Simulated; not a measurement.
# Be2Tm2Sb2, r2SCAN: a self-consistent calculation at fixed positions

Program: an electronic-structure code (development build), plane waves with its own PAW datasets. The cell is disordered. It was generated, and needn't be a real material.

## Input

Lengths are in Å, energies in eV and positions fractional. Keys for the starting density, mixing and convergence are left out.

```yaml
crystal:
  lattice:
    - [5.287567, 1.048348, 0.346609]
    - [0.628056, 4.817364, -0.101938]
    - [0.165226, 0.175576, 5.689577]
  atoms:
    - { symbol: Be, position: [0.249455, 0.958996, 0.422945] }
    - { symbol: Be, position: [0.979012, 0.422034, 0.426789] }
    - { symbol: Tm, position: [0.722439, 0.017359, 0.518967] }
    - { symbol: Tm, position: [0.745274, 0.639977, 0.015865] }
    - { symbol: Sb, position: [0.262053, 0.550034, 0.69624] }
    - { symbol: Sb, position: [0.365751, 0.294059, 0.127749] }
kpoints:
  mp_grid: { grid: [4, 4, 3], shift: [0.5, 0.5, 0.5] }
magnetization:
  spin_polarized: false
scf:
  occupations: { method: fermi_dirac, width: 0.0113 }
  lower_state_search: standard
hamiltonian:
  pseudopotentials: { kind: paw }
  xc: r2scan
basis:
  ecutwfc: 500
```

## Result

- Free energy: -39027.6969 eV per cell, -6504.6161 eV per atom (its zero depends on the PAW datasets)
- Energy extrapolated to zero smearing: -39027.6888 eV per cell
- Valence electrons: 80
- k-points at the start of the run: 24
- Spin: not polarised

Electrons near each atom are the smooth valence density's integral over a sphere (radii in Å: Be 1.31, Tm 1.40, Sb 1.40). The spheres may overlap, only waves up to 11 Å⁻¹ are summed, and the values aren't ionic charges.

| Atom | Electrons |
|---|---|
| Be 1 | 1.75 |
| Be 2 | 1.89 |
| Tm 3 | 20.94 |
| Tm 4 | 20.88 |
| Sb 5 | 13.27 |
| Sb 6 | 13.28 |

Long-wave Fourier components of the smooth valence density, as its integral over the cell times exp(-iG·r), in electrons:

| h k l | d, Å | Re | Im |
|---|---|---|---|
| 0 0 1 | 5.666 | 1.96 | 1.85 |
| 1 0 0 | 5.097 | -11.6 | 16.6 |
| 0 1 0 | 4.607 | -7.47 | 4.69 |
| 1 1 0 | 4.133 | -17.3 | 24.0 |
| 1 0 1 | 3.992 | 0.65 | 2.60 |
| 1 0 -1 | 3.615 | -6.48 | -4.64 |
| 0 1 -1 | 3.608 | -18.3 | 11.5 |
| 0 1 1 | 3.542 | -35.1 | 3.55 |
| 1 1 1 | 3.445 | -22.5 | -15.3 |
| 1 1 -1 | 3.242 | -9.55 | -31.9 |
| 1 -1 0 | 2.979 | 13.3 | 9.63 |
| 0 0 2 | 2.833 | 23.6 | -19.6 |
| 1 -1 1 | 2.717 | 9.19 | -36.7 |
| 2 1 0 | 2.608 | 10.0 | -19.2 |

This state isn't known to be the ground state.
